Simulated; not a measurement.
# CoS4W2, r2SCAN +U with spin-orbit coupling: a self-consistent calculation at fixed positions

Program: an electronic-structure code (development build), plane waves with its own PAW datasets. The cell is a known structure type with other elements put in, at an estimated volume. It was generated, and needn't be a real material.

## Input

Lengths are in Å, energies in eV and positions fractional. Keys for the starting density, mixing and convergence are left out.

```yaml
crystal:
  lattice:
    - [0.0, 3.319422, 0.0]
    - [3.742509, -1.659711, 5.228945]
    - [2.887725, 0.0, -5.228945]
  atoms:
    - { symbol: Co, position: [0.0, 0.0, 0.0], spin: 3, spin_axis: [0.32862, 0.92184, -0.20545] }
    - { symbol: S, position: [0.3622, 0.7244, 0.0228] }
    - { symbol: S, position: [0.6378, 0.2756, 0.9772] }
    - { symbol: S, position: [0.1045, 0.209, 0.4411] }
    - { symbol: S, position: [0.8955, 0.791, 0.5589] }
    - { symbol: W, position: [0.2569, 0.5138, 0.3095], spin: 1, spin_axis: [0.32862, 0.92184, -0.20545] }
    - { symbol: W, position: [0.7431, 0.4862, 0.6905], spin: 1, spin_axis: [0.32862, 0.92184, -0.20545] }
kpoints:
  mp_grid: { grid: [6, 3, 4], shift: [0.5, 0.5, 0.5] }
magnetization:
  noncollinear: true
  spin_orbit: true
scf:
  occupations: { method: fermi_dirac }
hamiltonian:
  pseudopotentials: { kind: paw_fr }
  xc: r2scan
  hubbard:
    projectors: all-electron-ortho-atomic
    sites: [{ species: Co, l: d, u_eff: 6.47 }]
basis:
  ecutwfc: 500
```

## Result

- Free energy: -29500.9129 eV per cell, -4214.4161 eV per atom (its zero depends on the PAW datasets)
- Energy extrapolated to zero smearing: -29500.8844 eV per cell
- Valence electrons: 69
- k-points at the start of the run: 36
- Spin: spinor wavefunctions
- Total spin moment of the cell: about (0.6, 1.8, -0.4) μB

Electrons near each atom are the smooth valence density's integral over a sphere (radii in Å: Co 1.39, S 1.32, W 1.40). The spheres may overlap, only waves up to 11 Å⁻¹ are summed, and the values aren't ionic charges. The spin moments are the program's own, under a smooth weight round each atom that overlaps its neighbours', so an atom can show some of a neighbour's spin and they needn't add up to the total.

| Atom | Electrons | Spin moment (x, y, z), μB |
|---|---|---|
| Co 1 | 16.60 | 0.58, 1.62, -0.36 |
| S 2 | 5.54 | 0.00, 0.01, 0.00 |
| S 3 | 5.54 | 0.00, 0.01, 0.00 |
| S 4 | 5.63 | 0.00, 0.01, 0.00 |
| S 5 | 5.63 | 0.00, 0.01, 0.00 |
| W 6 | 12.52 | 0.01, 0.02, 0.00 |
| W 7 | 12.52 | 0.01, 0.02, 0.00 |

Eigenvalues of the Hubbard occupation matrices (spin and orbital together):

- Co 1 3d: 0.06 0.06 0.95 0.96 0.96 0.97 0.97 0.98 0.98 0.98

Long-wave Fourier components of the smooth valence density, as its integral over the cell times exp(-iG·r), in electrons:

| h k l | d, Å | Re | Im |
|---|---|---|---|
| 0 1 0 | 5.804 | -6.48 | 0.00 |
| 0 0 1 | 5.392 | 7.63 | 0.00 |
| 0 1 -1 | 5.229 | 19.8 | 0.00 |
| 0 1 1 | 3.304 | 16.8 | 0.00 |
| 0 2 -1 | 3.192 | 10.3 | 0.00 |
| 1 0 0 | 3.192 | 13.1 | 0.00 |
| 1 -1 0 | 3.192 | 13.1 | 0.00 |
| 0 1 -2 | 2.985 | 19.3 | 0.00 |
| 0 2 0 | 2.902 | 17.3 | 0.00 |
| 1 0 -1 | 2.901 | 20.6 | 0.00 |
| 1 -1 1 | 2.901 | 20.6 | 0.00 |
| 0 0 2 | 2.696 | 9.99 | 0.00 |
| 0 2 -2 | 2.615 | -5.53 | 0.00 |
| 1 0 1 | 2.614 | -6.28 | 0.00 |

This state isn't known to be the ground state.
